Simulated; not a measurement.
# Gd2Ga4, PBE +U: a self-consistent calculation at fixed positions

Program: an electronic-structure code (development build), plane waves with its own PAW datasets. The cell matches entry 1522685 of the Crystallography Open Database, at 1.031 times its volume per atom.

## Input

Lengths are in Å, energies in eV and positions fractional. Keys for the starting density, mixing and convergence are left out.

```yaml
crystal:
  lattice:
    - [4.265686, 0.0, 0.0]
    - [-4.265686, 7.38839441, 0.0]
    - [0.0, 0.0, 4.17881671]
  atoms:
    - { symbol: Gd, position: [0.0, 0.0, 0.0], spin: 7.0 }
    - { symbol: Gd, position: [0.0, 0.5, 0.0], spin: -7.0 }
    - { symbol: Ga, position: [0.3333, 0.33335, 0.5] }
    - { symbol: Ga, position: [0.3333, 0.83335, 0.5] }
    - { symbol: Ga, position: [0.6666, 0.16665, 0.5] }
    - { symbol: Ga, position: [0.6666, 0.66665, 0.5] }
kpoints:
  mp_grid: { grid: [5, 3, 4], shift: [0.5, 0.5, 0.5] }
magnetization:
  spin_polarized: true
scf:
  occupations: { method: gaussian, width: 0.1663 }
hamiltonian:
  pseudopotentials: { kind: paw }
  xc: pbe
  hubbard:
    projectors: all-electron-ortho-atomic
    sites: [{ species: Gd, l: f, u_eff: 4.89 }]
basis:
  ecutwfc: 420
```

## Result

- Free energy: -33800.2063 eV per cell, -5633.3677 eV per atom (its zero depends on the PAW datasets)
- Energy extrapolated to zero smearing: -33800.1851 eV per cell
- Valence electrons: 88
- k-points at the start of the run: 16
- Spin: collinear
- Total spin moment of the cell: about 0.0 μB

Electrons near each atom are the smooth valence density's integral over a sphere (radii in Å: Gd 1.40, Ga 1.40). The spheres may overlap, only waves up to 11 Å⁻¹ are summed, and the values aren't ionic charges. The spin moments are the program's own, from other spheres that don't overlap.

| Atom | Electrons | Spin moment, μB |
|---|---|---|
| Gd 1 | 15.59 | 7.16 |
| Gd 2 | 15.59 | -7.16 |
| Ga 3 | 12.27 | 0.00 |
| Ga 4 | 12.27 | 0.00 |
| Ga 5 | 12.27 | 0.00 |
| Ga 6 | 12.27 | 0.00 |

Long-wave Fourier components of the smooth valence density, as its integral over the cell times exp(-iG·r), in electrons:

| h k l | d, Å | Re | Im |
|---|---|---|---|
| 0 0 1 | 4.179 | -16.1 | 0.00 |
| 0 2 0 | 3.694 | 3.95 | 0.00 |
| 1 0 0 | 3.694 | 3.95 | -0.01 |
| 1 -2 0 | 3.694 | 3.95 | -0.01 |
| 0 2 1 | 2.768 | 36.5 | 0.00 |
| 0 2 -1 | 2.768 | 36.5 | 0.00 |
| 1 0 1 | 2.768 | 36.5 | 0.01 |
| 1 0 -1 | 2.768 | 36.5 | 0.01 |
| 1 -2 1 | 2.768 | 36.5 | 0.01 |
| 1 -2 -1 | 2.768 | 36.5 | 0.01 |
| 1 2 0 | 2.133 | 43.2 | 0.01 |
| 1 -4 0 | 2.133 | 43.2 | 0.01 |
| 2 -2 0 | 2.133 | 43.2 | 0.02 |
| 0 0 2 | 2.089 | 42.4 | 0.00 |

This state isn't known to be the ground state.
